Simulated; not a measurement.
# C2OH6, r2SCAN: a self-consistent calculation at fixed positions

Program: an electronic-structure code (development build), plane waves with its own PAW datasets. The system is an isolated atom, molecule or cluster in a periodic box.

## Input

Lengths are in Å, energies in eV and positions fractional. Keys for the starting density, mixing and convergence are left out.

```yaml
crystal:
  lattice:
    - [11.254427, 0.0, 0.0]
    - [0.0, 11.348378, 0.0]
    - [0.0, 0.0, 11.595934]
  atoms:
    - { symbol: C, position: [0.491582951, 0.549167403, 0.493611345] }
    - { symbol: C, position: [0.546165487, 0.440951281, 0.432681916] }
    - { symbol: O, position: [0.390307297, 0.502386307, 0.567846047] }
    - { symbol: H, position: [0.457666666, 0.612923956, 0.438395444] }
    - { symbol: H, position: [0.562518361, 0.592003724, 0.547164008] }
    - { symbol: H, position: [0.58211936, 0.387076044, 0.492061574] }
    - { symbol: H, position: [0.480629617, 0.39839056, 0.385354036] }
    - { symbol: H, position: [0.609692703, 0.479091732, 0.37881252] }
    - { symbol: H, position: [0.434692866, 0.460304852, 0.62118748] }
kpoints:
  mp_grid: { grid: [1, 1, 1], shift: [0.0, 0.0, 0.0] }
magnetization:
  spin_polarized: false
scf:
  occupations: { method: cold, width: 0.0617 }
  lower_state_search: "off"
hamiltonian:
  pseudopotentials: { kind: paw }
  xc: r2scan
basis:
  ecutwfc: 500
```

## Result

- Free energy: -1167.5094 eV per cell, -129.7233 eV per atom (its zero depends on the PAW datasets)
- Energy extrapolated to zero smearing: -1167.5094 eV per cell
- Valence electrons: 20
- k-points at the start of the run: 1
- Spin: not polarised

Electrons near each atom are the smooth valence density's integral over a sphere (radii in Å: C 1.06, O 0.95, H 0.66). The spheres may overlap, only waves up to 11 Å⁻¹ are summed, and the values aren't ionic charges.

| Atom | Electrons |
|---|---|
| C 1 | 4.57 |
| C 2 | 4.83 |
| O 3 | 5.93 |
| H 4 | 0.96 |
| H 5 | 0.86 |
| H 6 | 1.00 |
| H 7 | 0.95 |
| H 8 | 0.94 |
| H 9 | 1.18 |

Long-wave Fourier components of the smooth valence density, as its integral over the cell times exp(-iG·r), in electrons:

| h k l | d, Å | Re | Im |
|---|---|---|---|
| 0 0 1 | 11.596 | -17.7 | -0.06 |
| 0 1 0 | 11.348 | -18.1 | -0.53 |
| 1 0 0 | 11.254 | -17.2 | -2.30 |
| 0 1 1 | 8.111 | 15.1 | 0.03 |
| 0 1 -1 | 8.111 | 16.9 | 0.50 |
| 1 0 1 | 8.076 | 17.7 | 2.51 |
| 1 0 -1 | 8.076 | 12.8 | 1.59 |
| 1 1 0 | 7.991 | 16.2 | 2.81 |
| 1 -1 0 | 7.991 | 14.8 | 1.98 |
| 1 1 1 | 6.580 | -16.0 | -2.80 |
| 1 1 -1 | 6.580 | -12.8 | -1.83 |
| 1 -1 1 | 6.580 | -16.3 | -1.85 |
| 1 -1 -1 | 6.580 | -9.94 | -2.12 |
| 0 0 2 | 5.798 | 11.9 | -0.21 |

This state isn't known to be the ground state.
